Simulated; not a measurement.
# NaCrS2, PBEsol: a self-consistent calculation at fixed positions

Program: an electronic-structure code (development build), plane waves with its own PAW datasets. The cell is strained, with displaced atoms. It was generated, and needn't be a real material.

## Input

Lengths are in Å, energies in eV and positions fractional. Keys for the starting density, mixing and convergence are left out.

```yaml
crystal:
  lattice:
    - [3.632273, -0.002073, -0.000516]
    - [-1.817932, 3.145981, 0.0027]
    - [-1.817672, 1.05447, 6.592957]
  atoms:
    - { symbol: Na, position: [0.504544, 0.504311, 0.507117] }
    - { symbol: Cr, position: [0.994044, 0.008923, 0.994436], spin: 3, spin_axis: [1.0, 0.0, 0.0] }
    - { symbol: S, position: [0.2669, 0.727669, 0.79456] }
    - { symbol: S, position: [0.734062, 0.267292, 0.196627] }
kpoints:
  mp_grid: { grid: [6, 6, 3], shift: [0.5, 0.5, 0.5] }
magnetization:
  noncollinear: true
  spin_orbit: false
  spin_spiral: { q: [0.0, 0.0, 0.0] }
scf:
  occupations: { method: fermi_dirac }
hamiltonian:
  pseudopotentials: { kind: paw }
  xc: pbesol
basis:
  ecutwfc: 420
```

## Result

- Free energy: -6598.4857 eV per cell, -1649.6214 eV per atom (its zero depends on the PAW datasets)
- Energy extrapolated to zero smearing: -6598.4850 eV per cell
- Valence electrons: 35
- k-points at the start of the run: 54
- Spin: spinor wavefunctions

Electrons near each atom are the smooth valence density's integral over a sphere (radii in Å: Na 1.40, Cr 1.40, S 1.32). The spheres may overlap, only waves up to 11 Å⁻¹ are summed, and the values aren't ionic charges. The spin moments are the program's own, under a smooth weight round each atom that overlaps its neighbours', so an atom can show some of a neighbour's spin and they needn't add up to the total. Each is in the spiral's frame at its atom.

| Atom | Electrons | Spin moment (x, y, z), μB |
|---|---|---|
| Na 1 | 8.29 | 0.00, 0.00, 0.00 |
| Cr 2 | 13.20 | 2.71, 0.00, 0.00 |
| S 3 | 5.36 | 0.00, 0.00, 0.00 |
| S 4 | 5.33 | -0.01, 0.00, 0.00 |

Long-wave Fourier components of the smooth valence density, as the integral over the cell of the density times exp(-iG·r), in electrons:

| h k l | d, Å | Re | Im |
|---|---|---|---|
| 0 0 1 | 6.592 | 7.52 | 0.89 |
| 0 0 2 | 3.296 | 11.7 | -0.21 |
| 1 -1 -1 | 3.108 | 2.34 | 0.29 |
| 1 0 0 | 3.105 | 2.21 | 0.54 |
| 0 1 0 | 3.105 | 2.08 | -0.35 |
| 0 1 1 | 2.998 | 10.7 | -0.92 |
| 1 -1 0 | 2.998 | 10.8 | 0.97 |
| 1 0 -1 | 2.996 | 10.8 | 0.30 |
| 1 -1 -2 | 2.656 | 18.6 | 0.48 |
| 1 0 1 | 2.654 | 18.6 | 0.25 |
| 0 1 -1 | 2.652 | 18.5 | -0.71 |
| 0 1 2 | 2.463 | 0.45 | 0.69 |
| 1 -1 1 | 2.461 | 0.20 | 1.31 |
| 1 0 -2 | 2.461 | 0.34 | -0.53 |

This state isn't known to be the ground state.
